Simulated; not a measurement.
# K3GaF6, PBE: a self-consistent calculation at fixed positions

Program: an electronic-structure code (development build), plane waves with its own PAW datasets. The cell is a slab in vacuum. It was generated, and needn't be a real material.

## Input

Lengths are in Å, energies in eV and positions fractional. Keys for the starting density, mixing and convergence are left out.

```yaml
crystal:
  lattice:
    - [6.204105, 0.0, 0.0]
    - [3.209047, -5.412146, 0.0]
    - [0.0, 0.0, 17.693425]
  atoms:
    - { symbol: K, position: [0.389132, 0.355714, 0.10963] }
    - { symbol: K, position: [0.030506, 0.064281, 0.223694] }
    - { symbol: K, position: [0.036329, 0.006752, 0.035409] }
    - { symbol: Ga, position: [0.73944, 0.711811, 0.165852] }
    - { symbol: F, position: [0.88989, 0.373868, 0.109177] }
    - { symbol: F, position: [0.580908, 0.547693, 0.241524] }
    - { symbol: F, position: [0.556145, 0.033891, 0.240888] }
    - { symbol: F, position: [0.84115, 0.831884, 0.112555] }
    - { symbol: F, position: [0.455651, 0.840705, 0.104838] }
    - { symbol: F, position: [0.021433, 0.518331, 0.215025] }
kpoints:
  mp_grid: { grid: [4, 4, 1], shift: [0.5, 0.0, 0.0] }
magnetization:
  spin_polarized: false
scf:
  occupations: { method: fermi_dirac }
  lower_state_search: "off"
hamiltonian:
  pseudopotentials: { kind: paw }
  xc: pbe
basis:
  ecutwfc: 420
```

## Result

- Free energy: -13252.7126 eV per cell, -1325.2713 eV per atom (its zero depends on the PAW datasets)
- Energy extrapolated to zero smearing: -13252.7121 eV per cell
- Valence electrons: 82
- k-points at the start of the run: 8
- Spin: not polarised

Electrons near each atom are the smooth valence density's integral over a sphere (radii in Å: K 1.40, Ga 1.40, F 0.96). The spheres may overlap, only waves up to 11 Å⁻¹ are summed, and the values aren't ionic charges.

| Atom | Electrons |
|---|---|
| K 1 | 7.80 |
| K 2 | 7.80 |
| K 3 | 7.88 |
| Ga 4 | 14.38 |
| F 5 | 6.71 |
| F 6 | 6.63 |
| F 7 | 6.63 |
| F 8 | 6.96 |
| F 9 | 6.73 |
| F 10 | 6.75 |

Long-wave Fourier components of the smooth valence density, as its integral over the cell times exp(-iG·r), in electrons:

| h k l | d, Å | Re | Im |
|---|---|---|---|
| 0 0 1 | 17.693 | 41.4 | -61.5 |
| 0 0 2 | 8.847 | -21.0 | -49.5 |
| 0 0 3 | 5.898 | -28.2 | -4.01 |
| 1 1 0 | 5.428 | -11.1 | -8.99 |
| 0 1 0 | 5.412 | 2.25 | 9.96 |
| 1 0 0 | 5.337 | 4.35 | 16.2 |
| 1 1 1 | 5.190 | -10.2 | 8.45 |
| 1 1 -1 | 5.190 | 2.97 | -17.0 |
| 0 1 1 | 5.175 | 11.8 | 7.72 |
| 0 1 -1 | 5.175 | -4.70 | 3.56 |
| 1 0 1 | 5.109 | 20.4 | 6.29 |
| 1 0 -1 | 5.109 | -8.96 | 6.57 |
| 1 1 2 | 4.627 | 6.66 | 14.9 |
| 1 1 -2 | 4.627 | 15.5 | -9.98 |

This state isn't known to be the ground state.
